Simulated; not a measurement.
# Bi4Cu4S8, a composed functional +U: a self-consistent calculation at fixed positions

Program: an electronic-structure code (development build), plane waves with its own PAW datasets. The cell matches entry 8103993 of the Crystallography Open Database, at 1.043 times its volume per atom.

## Input

Lengths are in Å, energies in eV and positions fractional. Keys for the starting density, mixing and convergence are left out.

```yaml
crystal:
  lattice:
    - [6.21127145, 0.0, 0.0]
    - [0.0, 3.94479117, 0.0]
    - [0.0, 0.0, 14.71640347]
  atoms:
    - { symbol: Bi, position: [0.228, 0.25, 0.063] }
    - { symbol: Bi, position: [0.272, 0.75, 0.563] }
    - { symbol: Bi, position: [0.728, 0.25, 0.437] }
    - { symbol: Bi, position: [0.772, 0.75, 0.937] }
    - { symbol: Cu, position: [0.25, 0.25, 0.825] }
    - { symbol: Cu, position: [0.25, 0.75, 0.325] }
    - { symbol: Cu, position: [0.75, 0.25, 0.675] }
    - { symbol: Cu, position: [0.75, 0.75, 0.175] }
    - { symbol: S, position: [0.875, 0.25, 0.825] }
    - { symbol: S, position: [0.625, 0.75, 0.325] }
    - { symbol: S, position: [0.375, 0.25, 0.675] }
    - { symbol: S, position: [0.125, 0.75, 0.175] }
    - { symbol: S, position: [0.625, 0.25, 0.097] }
    - { symbol: S, position: [0.875, 0.75, 0.597] }
    - { symbol: S, position: [0.125, 0.25, 0.403] }
    - { symbol: S, position: [0.375, 0.75, 0.903] }
kpoints:
  mp_grid: { grid: [3, 5, 2], shift: [0.5, 0.0, 0.5] }
magnetization:
  spin_polarized: false
scf:
  occupations: { method: fermi_dirac }
  lower_state_search: "off"
hamiltonian:
  pseudopotentials: { kind: paw }
  xc: { exchange: { rpbe: 0.37, slater: 0.63 }, correlation: vwn5 }
  hubbard:
    projectors: all-electron-ortho-atomic
    sites: [{ species: Cu, l: d, u: 4.96, j: 0.95 }]
basis:
  ecutwfc: 420
```

## Result

- Free energy: -82473.7429 eV per cell, -5154.6089 eV per atom (its zero depends on the PAW datasets)
- Energy extrapolated to zero smearing: -82473.7414 eV per cell
- Valence electrons: 184
- k-points at the start of the run: 6
- Spin: not polarised

Electrons near each atom are the smooth valence density's integral over a sphere (radii in Å: Bi 1.40, Cu 1.40, S 1.32). The spheres may overlap, only waves up to 11 Å⁻¹ are summed, and the values aren't ionic charges.

| Atom | Electrons |
|---|---|
| Bi 1 | 12.75 |
| Bi 2 | 12.75 |
| Bi 3 | 12.75 |
| Bi 4 | 12.75 |
| Cu 5 | 18.63 |
| Cu 6 | 18.63 |
| Cu 7 | 18.63 |
| Cu 8 | 18.63 |
| S 9 | 5.35 |
| S 10 | 5.35 |
| S 11 | 5.35 |
| S 12 | 5.35 |
| S 13 | 5.34 |
| S 14 | 5.34 |
| S 15 | 5.34 |
| S 16 | 5.34 |

Eigenvalues of the Hubbard occupation matrices (for one spin):

- Cu 5 3d: 0.98 0.98 0.99 0.99 0.99
- Cu 6 3d: 0.98 0.98 0.99 0.99 0.99
- Cu 7 3d: 0.98 0.98 0.99 0.99 0.99
- Cu 8 3d: 0.98 0.98 0.99 0.99 0.99

Long-wave Fourier components of the smooth valence density, as its integral over the cell times exp(-iG·r), in electrons:

| h k l | d, Å | Re | Im |
|---|---|---|---|
| 0 0 2 | 7.358 | -10.8 | 0.00 |
| 1 0 1 | 5.723 | 1.06 | 0.00 |
| 1 0 -1 | 5.723 | 1.06 | 0.00 |
| 1 0 2 | 4.746 | 25.1 | 0.00 |
| 1 0 -2 | 4.746 | -25.1 | 0.00 |
| 1 0 3 | 3.850 | -5.51 | 0.00 |
| 1 0 -3 | 3.850 | -5.51 | 0.00 |
| 0 1 1 | 3.810 | 46.7 | 0.00 |
| 0 1 -1 | 3.810 | -46.7 | 0.00 |
| 0 0 4 | 3.679 | -34.9 | 0.00 |
| 1 1 1 | 3.248 | -47.7 | 0.00 |
| 1 1 -1 | 3.248 | -47.7 | 0.00 |
| 1 -1 1 | 3.248 | 47.7 | 0.00 |
| 1 -1 -1 | 3.248 | 47.7 | 0.00 |

This state isn't known to be the ground state.
